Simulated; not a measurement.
# F6K2Ca2, r2SCAN: a self-consistent calculation at fixed positions

Program: an electronic-structure code (development build), plane waves with its own PAW datasets. The cell is disordered. It was generated, and needn't be a real material.

## Input

Lengths are in Å, energies in eV and positions fractional. Keys for the starting density, mixing and convergence are left out.

```yaml
crystal:
  lattice:
    - [5.33777, -0.607364, 0.654448]
    - [0.019462, 5.808542, -0.18117]
    - [0.528507, 0.258868, 5.41404]
  atoms:
    - { symbol: F, position: [0.15423, 0.164433, 0.826127] }
    - { symbol: F, position: [0.953719, 0.811949, 0.069921] }
    - { symbol: F, position: [0.065092, 0.053461, 0.17882] }
    - { symbol: F, position: [0.275902, 0.203578, 0.483251] }
    - { symbol: F, position: [0.615841, 0.525166, 0.359576] }
    - { symbol: F, position: [0.48462, 0.354638, 0.014584] }
    - { symbol: K, position: [0.870151, 0.882639, 0.62174] }
    - { symbol: K, position: [0.476711, 0.896238, 0.202688] }
    - { symbol: Ca, position: [0.306563, 0.566292, 0.726862] }
    - { symbol: Ca, position: [0.039892, 0.442171, 0.281752] }
kpoints:
  mp_grid: { grid: [4, 3, 4], shift: [0.5, 0.5, 0.0] }
magnetization:
  spin_polarized: false
scf:
  occupations: { method: fermi_dirac }
  lower_state_search: "off"
hamiltonian:
  pseudopotentials: { kind: paw }
  xc: r2scan
basis:
  ecutwfc: 500
```

## Result

- Free energy: -11588.5462 eV per cell, -1158.8546 eV per atom (its zero depends on the PAW datasets)
- Energy extrapolated to zero smearing: -11588.4749 eV per cell
- Valence electrons: 80
- k-points at the start of the run: 24
- Spin: not polarised

Electrons near each atom are the smooth valence density's integral over a sphere (radii in Å: F 0.96, K 1.40, Ca 1.40). The spheres may overlap, only waves up to 11 Å⁻¹ are summed, and the values aren't ionic charges.

| Atom | Electrons |
|---|---|
| F 1 | 6.70 |
| F 2 | 6.74 |
| F 3 | 6.77 |
| F 4 | 6.72 |
| F 5 | 6.72 |
| F 6 | 6.67 |
| K 7 | 7.90 |
| K 8 | 7.89 |
| Ca 9 | 8.42 |
| Ca 10 | 8.41 |

Long-wave Fourier components of the smooth valence density, as its integral over the cell times exp(-iG·r), in electrons:

| h k l | d, Å | Re | Im |
|---|---|---|---|
| 0 1 0 | 5.769 | -0.17 | -2.92 |
| 0 0 1 | 5.319 | 2.08 | -11.3 |
| 1 0 0 | 5.253 | 6.19 | -14.0 |
| 1 0 1 | 4.215 | 7.66 | -1.32 |
| 1 -1 0 | 4.137 | 26.8 | -1.49 |
| 0 1 1 | 3.995 | 5.43 | 0.35 |
| 0 1 -1 | 3.832 | 3.86 | 0.42 |
| 1 1 0 | 3.673 | -2.48 | 1.68 |
| 1 -1 1 | 3.509 | -6.47 | 1.82 |
| 1 0 -1 | 3.392 | -4.27 | -0.73 |
| 1 1 1 | 3.307 | -5.06 | 9.15 |
| 1 -1 -1 | 3.066 | 5.59 | -10.7 |
| 0 2 0 | 2.885 | 6.39 | 5.16 |
| 1 1 -1 | 2.800 | 17.1 | -0.14 |

This state isn't known to be the ground state.
